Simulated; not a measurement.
# Zn4Fe, PBE with spin-orbit coupling: a self-consistent calculation at fixed positions

Program: an electronic-structure code (development build), plane waves with its own PAW datasets. The cell is a known structure type with other elements put in, at an estimated volume. It was generated, and needn't be a real material.

## Input

Lengths are in Å, energies in eV and positions fractional. Keys for the starting density, mixing and convergence are left out.

```yaml
crystal:
  lattice:
    - [0.0, 0.0, 3.61524524]
    - [2.92073668, -2.92073668, 1.80762212]
    - [2.92073668, 2.92073668, -1.80762212]
  atoms:
    - { symbol: Zn, position: [0.4, 0.8, 0.6] }
    - { symbol: Zn, position: [0.2, 0.4, 0.8] }
    - { symbol: Zn, position: [0.6, 0.2, 0.4] }
    - { symbol: Zn, position: [0.8, 0.6, 0.2] }
    - { symbol: Fe, position: [0.0, 0.0, 0.0], spin: 4, spin_axis: [-0.57339, -0.79944, -0.17923] }
kpoints:
  mp_grid: { grid: [6, 4, 4], shift: [0.0, 0.0, 0.0] }
magnetization:
  noncollinear: true
  spin_orbit: true
scf:
  occupations: { method: fermi_dirac, width: 0.0141 }
hamiltonian:
  pseudopotentials: { kind: paw_fr }
  xc: pbe
basis:
  ecutwfc: 420
```

## Result

- Free energy: -17756.5079 eV per cell, -3551.3016 eV per atom (its zero depends on the PAW datasets)
- Energy extrapolated to zero smearing: -17756.5068 eV per cell
- Valence electrons: 64
- k-points at the start of the run: 52
- Spin: spinor wavefunctions
- Total spin moment of the cell: about (-1.5, -0.5, 0.0) μB

Electrons near each atom are the smooth valence density's integral over a sphere (radii in Å: Zn 1.40, Fe 1.40). The spheres may overlap, only waves up to 11 Å⁻¹ are summed, and the values aren't ionic charges. The spin moments are the program's own, under a smooth weight round each atom that overlaps its neighbours', so an atom can show some of a neighbour's spin and they needn't add up to the total.

| Atom | Electrons | Spin moment (x, y, z), μB |
|---|---|---|
| Zn 1 | 11.72 | 0.01, 0.01, 0.00 |
| Zn 2 | 11.73 | 0.01, 0.01, 0.00 |
| Zn 3 | 11.72 | 0.01, 0.01, 0.00 |
| Zn 4 | 11.73 | 0.01, 0.01, 0.00 |
| Fe 5 | 15.85 | -1.55, -0.52, -0.04 |

Long-wave Fourier components of the smooth valence density, as its integral over the cell times exp(-iG·r), in electrons:

| h k l | d, Å | Re | Im |
|---|---|---|---|
| 0 0 1 | 4.130 | 3.54 | 0.00 |
| 0 1 0 | 4.130 | 3.54 | 0.00 |
| 1 0 0 | 3.074 | 3.08 | 0.00 |
| 1 0 -1 | 3.074 | 3.07 | 0.00 |
| 1 1 0 | 3.074 | 3.08 | 0.00 |
| 1 1 -1 | 3.074 | 3.07 | 0.00 |
| 0 1 1 | 2.921 | 2.98 | 0.00 |
| 0 1 -1 | 2.921 | 2.98 | 0.00 |
| 1 0 1 | 2.117 | 35.4 | 0.00 |
| 1 -1 0 | 2.117 | 2.16 | 0.00 |
| 1 1 1 | 2.117 | 2.17 | 0.00 |
| 1 -1 -1 | 2.117 | 35.4 | 0.00 |
| 1 0 -2 | 2.117 | 2.16 | 0.00 |
| 1 2 0 | 2.117 | 35.4 | 0.00 |

This state isn't known to be the ground state.
